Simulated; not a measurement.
# B4Au2, PBE: a self-consistent calculation at fixed positions

Program: an electronic-structure code (development build), plane waves with its own PAW datasets. The cell is disordered. It was generated, and needn't be a real material.

## Input

Lengths are in Å, energies in eV and positions fractional. Keys for the starting density, mixing and convergence are left out.

```yaml
crystal:
  lattice:
    - [3.805001, 0.054826, 0.085132]
    - [0.429226, 3.814088, -0.498709]
    - [-0.000987, 1.131491, 4.574608]
  atoms:
    - { symbol: B, position: [0.101199, 0.417684, 0.04565] }
    - { symbol: B, position: [0.658464, 0.295043, 0.84357] }
    - { symbol: B, position: [0.711514, 0.121089, 0.405499] }
    - { symbol: B, position: [0.04158, 0.938248, 0.981039] }
    - { symbol: Au, position: [0.563429, 0.684466, 0.182414] }
    - { symbol: Au, position: [0.16483, 0.360098, 0.564607] }
kpoints:
  mp_grid: { grid: [5, 5, 4], shift: [0.5, 0.5, 0.0] }
magnetization:
  spin_polarized: false
scf:
  occupations: { method: gaussian, width: 0.1368 }
  lower_state_search: "off"
hamiltonian:
  pseudopotentials: { kind: paw }
  xc: pbe
basis:
  ecutwfc: 420
```

## Result

- Free energy: -26914.9428 eV per cell, -4485.8238 eV per atom (its zero depends on the PAW datasets)
- Energy extrapolated to zero smearing: -26914.9335 eV per cell
- Valence electrons: 50
- k-points at the start of the run: 51
- Spin: not polarised

Electrons near each atom are the smooth valence density's integral over a sphere (radii in Å: B 1.15, Au 1.40). The spheres may overlap, only waves up to 11 Å⁻¹ are summed, and the values aren't ionic charges.

| Atom | Electrons |
|---|---|
| B 1 | 2.86 |
| B 2 | 2.71 |
| B 3 | 2.65 |
| B 4 | 2.77 |
| Au 5 | 18.30 |
| Au 6 | 18.18 |

Long-wave Fourier components of the smooth valence density, as its integral over the cell times exp(-iG·r), in electrons:

| h k l | d, Å | Re | Im |
|---|---|---|---|
| 0 0 1 | 4.683 | -4.23 | -7.66 |
| 0 1 0 | 3.818 | -13.4 | -1.09 |
| 1 0 0 | 3.778 | -3.91 | -4.83 |
| 0 1 1 | 3.132 | 18.2 | 13.9 |
| 1 0 1 | 2.957 | -0.07 | 20.9 |
| 1 0 -1 | 2.924 | -15.1 | -1.90 |
| 1 1 0 | 2.863 | -9.17 | -7.75 |
| 0 1 -1 | 2.812 | -8.90 | 10.9 |
| 1 1 1 | 2.548 | -0.22 | -8.84 |
| 1 -1 0 | 2.537 | 9.45 | 16.2 |
| 1 1 -1 | 2.350 | 16.9 | -2.27 |
| 0 0 2 | 2.341 | 1.73 | -12.0 |
| 1 -1 -1 | 2.294 | -2.65 | -0.89 |
| 1 -1 1 | 2.173 | 3.06 | -9.12 |

This state isn't known to be the ground state.
